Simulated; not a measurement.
# O8P2Dy2, PBE: a self-consistent calculation at fixed positions

Program: an electronic-structure code (development build), plane waves with its own PAW datasets. The cell is a known structure type with other elements put in, then strained and with its atoms displaced. It was generated, and needn't be a real material.

## Input

Lengths are in Å, energies in eV and positions fractional. Keys for the starting density, mixing and convergence are left out.

```yaml
crystal:
  lattice:
    - [-3.388162, 3.361172, 2.979384]
    - [3.427074, -3.361054, 3.022849]
    - [3.410457, 3.383349, -2.979252]
  atoms:
    - { symbol: O, position: [0.524139, 0.347288, 0.184182] }
    - { symbol: O, position: [0.100342, 0.383804, 0.338345] }
    - { symbol: O, position: [0.141198, 0.329386, 0.821797] }
    - { symbol: O, position: [0.087368, 0.746235, 0.685711] }
    - { symbol: O, position: [0.220534, 0.87236, 0.292251] }
    - { symbol: O, position: [0.650078, 0.474819, 0.770079] }
    - { symbol: O, position: [0.604243, 0.927458, 0.669243] }
    - { symbol: O, position: [0.658294, 0.845995, 0.160356] }
    - { symbol: P, position: [0.479779, 0.47174, 0.999575] }
    - { symbol: P, position: [0.255566, 0.73843, 0.505197] }
    - { symbol: Dy, position: [0.967304, 0.988134, 0.976144] }
    - { symbol: Dy, position: [0.736176, 0.247799, 0.474239] }
kpoints:
  mp_grid: { grid: [4, 4, 4], shift: [0.0, 0.5, 0.5] }
magnetization:
  spin_polarized: false
scf:
  occupations: { method: fermi_dirac }
  lower_state_search: "off"
hamiltonian:
  pseudopotentials: { kind: paw }
  xc: pbe
basis:
  ecutwfc: 420
```

## Result

- Free energy: -27265.1277 eV per cell, -2272.0940 eV per atom (its zero depends on the PAW datasets)
- Energy extrapolated to zero smearing: -27264.3297 eV per cell
- Valence electrons: 98
- k-points at the start of the run: 32
- Spin: not polarised

Electrons near each atom are the smooth valence density's integral over a sphere (radii in Å: O 0.95, P 1.39, Dy 1.40). The spheres may overlap, only waves up to 11 Å⁻¹ are summed, and the values aren't ionic charges.

| Atom | Electrons |
|---|---|
| O 1 | 6.06 |
| O 2 | 5.85 |
| O 3 | 5.90 |
| O 4 | 5.88 |
| O 5 | 5.84 |
| O 6 | 5.72 |
| O 7 | 5.95 |
| O 8 | 5.79 |
| P 9 | 8.53 |
| P 10 | 8.71 |
| Dy 11 | 18.13 |
| Dy 12 | 18.19 |

Long-wave Fourier components of the smooth valence density, as its integral over the cell times exp(-iG·r), in electrons:

| h k l | d, Å | Re | Im |
|---|---|---|---|
| 0 0 1 | 4.817 | -0.92 | 0.51 |
| 1 -1 0 | 4.786 | -0.73 | 2.64 |
| 0 1 0 | 4.540 | 9.44 | -9.71 |
| 0 1 -1 | 4.484 | 14.4 | 10.6 |
| 1 0 0 | 4.484 | 8.82 | 13.1 |
| 1 0 -1 | 4.482 | 10.9 | -11.3 |
| 1 -1 -1 | 3.418 | 37.2 | -1.19 |
| 1 -1 1 | 3.372 | 36.5 | 6.29 |
| 1 1 -1 | 3.001 | -0.04 | 3.77 |
| 0 1 1 | 2.737 | 5.04 | 7.04 |
| 1 -2 0 | 2.725 | 2.40 | 0.85 |
| 1 0 1 | 2.713 | 5.78 | -0.71 |
| 1 0 -2 | 2.712 | 4.69 | 0.22 |
| 1 -2 1 | 2.701 | 3.15 | 6.58 |

This state isn't known to be the ground state.
